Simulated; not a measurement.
# Hf2Br6, LDA: a self-consistent calculation at fixed positions

Program: an electronic-structure code (development build), plane waves with its own PAW datasets. The cell is a known structure type with other elements put in, at an estimated volume. It was generated, and needn't be a real material.

## Input

Lengths are in Å, energies in eV and positions fractional. Keys for the starting density, mixing and convergence are left out.

```yaml
crystal:
  lattice:
    - [3.966297, 6.869825, 0.0]
    - [-3.966297, 6.869825, 0.0]
    - [0.0, 0.0, 4.390631]
  atoms:
    - { symbol: Hf, position: [0.3333, 0.3334, 0.25] }
    - { symbol: Hf, position: [0.6666, 0.6667, 0.75] }
    - { symbol: Br, position: [0.375, 0.917, 0.25] }
    - { symbol: Br, position: [0.083, 0.292, 0.75] }
    - { symbol: Br, position: [0.708, 0.375, 0.25] }
    - { symbol: Br, position: [0.625, 0.083, 0.75] }
    - { symbol: Br, position: [0.917, 0.708, 0.25] }
    - { symbol: Br, position: [0.292, 0.625, 0.75] }
kpoints:
  mp_grid: { grid: [3, 3, 4], shift: [0.0, 0.0, 0.0] }
magnetization:
  spin_polarized: false
scf:
  occupations: { method: fermi_dirac }
  lower_state_search: "off"
hamiltonian:
  pseudopotentials: { kind: paw }
  xc: lda
basis:
  ecutwfc: 420
```

## Result

- Free energy: -47122.0870 eV per cell, -5890.2609 eV per atom (its zero depends on the PAW datasets)
- Energy extrapolated to zero smearing: -47121.9432 eV per cell
- Valence electrons: 94
- k-points at the start of the run: 15
- Spin: not polarised

Electrons near each atom are the smooth valence density's integral over a sphere (radii in Å: Hf 1.40, Br 1.40). The spheres may overlap, only waves up to 11 Å⁻¹ are summed, and the values aren't ionic charges.

| Atom | Electrons |
|---|---|
| Hf 1 | 23.51 |
| Hf 2 | 23.51 |
| Br 3 | 5.98 |
| Br 4 | 5.98 |
| Br 5 | 5.98 |
| Br 6 | 5.98 |
| Br 7 | 5.98 |
| Br 8 | 5.98 |

Long-wave Fourier components of the smooth valence density, as its integral over the cell times exp(-iG·r), in electrons:

| h k l | d, Å | Re | Im |
|---|---|---|---|
| 0 1 0 | 6.870 | -24.7 | 0.01 |
| 1 0 0 | 6.870 | -24.7 | -0.01 |
| 1 1 0 | 6.870 | -24.6 | 0.00 |
| 1 -1 0 | 3.966 | 29.9 | 0.03 |
| 1 2 0 | 3.966 | 29.9 | -0.01 |
| 2 1 0 | 3.966 | 29.9 | 0.01 |
| 0 1 1 | 3.700 | -27.6 | 0.01 |
| 0 1 -1 | 3.700 | 27.6 | -0.01 |
| 1 0 1 | 3.700 | -27.6 | -0.01 |
| 1 0 -1 | 3.700 | 27.6 | 0.01 |
| 1 1 1 | 3.700 | 27.6 | 0.00 |
| 1 1 -1 | 3.700 | -27.6 | 0.00 |
| 0 2 0 | 3.435 | -21.0 | 0.01 |
| 2 0 0 | 3.435 | -21.0 | -0.01 |

This state isn't known to be the ground state.
